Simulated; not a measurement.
# Ti4C2S2, PBE: a self-consistent calculation at fixed positions

Program: an electronic-structure code (development build), plane waves with its own PAW datasets. The cell matches entry 9008971 of the Crystallography Open Database, at 1.036 times its volume per atom.

## Input

Lengths are in Å, energies in eV and positions fractional. Keys for the starting density, mixing and convergence are left out.

```yaml
crystal:
  lattice:
    - [1.623976, 2.812808, 0.0]
    - [-1.623976, 2.812808, 0.0]
    - [0.0, 0.0, 11.332421]
  atoms:
    - { symbol: Ti, position: [0.33333, 0.33334, 0.099] }
    - { symbol: Ti, position: [0.66666, 0.66667, 0.599] }
    - { symbol: Ti, position: [0.33333, 0.33334, 0.401] }
    - { symbol: Ti, position: [0.66667, 0.66667, 0.901] }
    - { symbol: C, position: [0.0, 0.0, 0.0] }
    - { symbol: C, position: [0.0, 0.0, 0.5] }
    - { symbol: S, position: [0.66667, 0.66666, 0.25] }
    - { symbol: S, position: [0.33334, 0.33333, 0.75] }
kpoints:
  mp_grid: { grid: [6, 6, 2], shift: [0.0, 0.0, 0.5] }
magnetization:
  spin_polarized: false
scf:
  occupations: { method: fermi_dirac }
  lower_state_search: "off"
hamiltonian:
  pseudopotentials: { kind: paw }
  xc: pbe
basis:
  ecutwfc: 420
```

## Result

- Free energy: -12314.8624 eV per cell, -1539.3578 eV per atom (its zero depends on the PAW datasets)
- Energy extrapolated to zero smearing: -12314.8332 eV per cell
- Valence electrons: 68
- k-points at the start of the run: 7
- Spin: not polarised

Electrons near each atom are the smooth valence density's integral over a sphere (radii in Å: Ti 1.40, C 1.06, S 1.32). The spheres may overlap, only waves up to 11 Å⁻¹ are summed, and the values aren't ionic charges.

| Atom | Electrons |
|---|---|
| Ti 1 | 11.22 |
| Ti 2 | 11.22 |
| Ti 3 | 11.22 |
| Ti 4 | 11.22 |
| C 5 | 3.87 |
| C 6 | 3.87 |
| S 7 | 5.56 |
| S 8 | 5.56 |

Long-wave Fourier components of the smooth valence density, as its integral over the cell times exp(-iG·r), in electrons:

| h k l | d, Å | Re | Im |
|---|---|---|---|
| 0 0 2 | 5.666 | 10.6 | 0.00 |
| 0 0 4 | 2.833 | -12.6 | 0.00 |
| 0 1 0 | 2.813 | -11.6 | 0.00 |
| 1 0 0 | 2.813 | -11.6 | 0.00 |
| 1 1 0 | 2.813 | -11.6 | 0.00 |
| 0 1 1 | 2.730 | -9.74 | 0.00 |
| 0 1 -1 | 2.730 | 9.74 | 0.00 |
| 1 0 1 | 2.730 | -9.74 | 0.00 |
| 1 0 -1 | 2.730 | 9.74 | 0.00 |
| 1 1 1 | 2.730 | 9.74 | 0.00 |
| 1 1 -1 | 2.730 | -9.74 | 0.00 |
| 0 1 2 | 2.519 | 1.63 | 0.00 |
| 0 1 -2 | 2.519 | 1.63 | 0.00 |
| 1 0 2 | 2.519 | 1.63 | 0.00 |

This state isn't known to be the ground state.
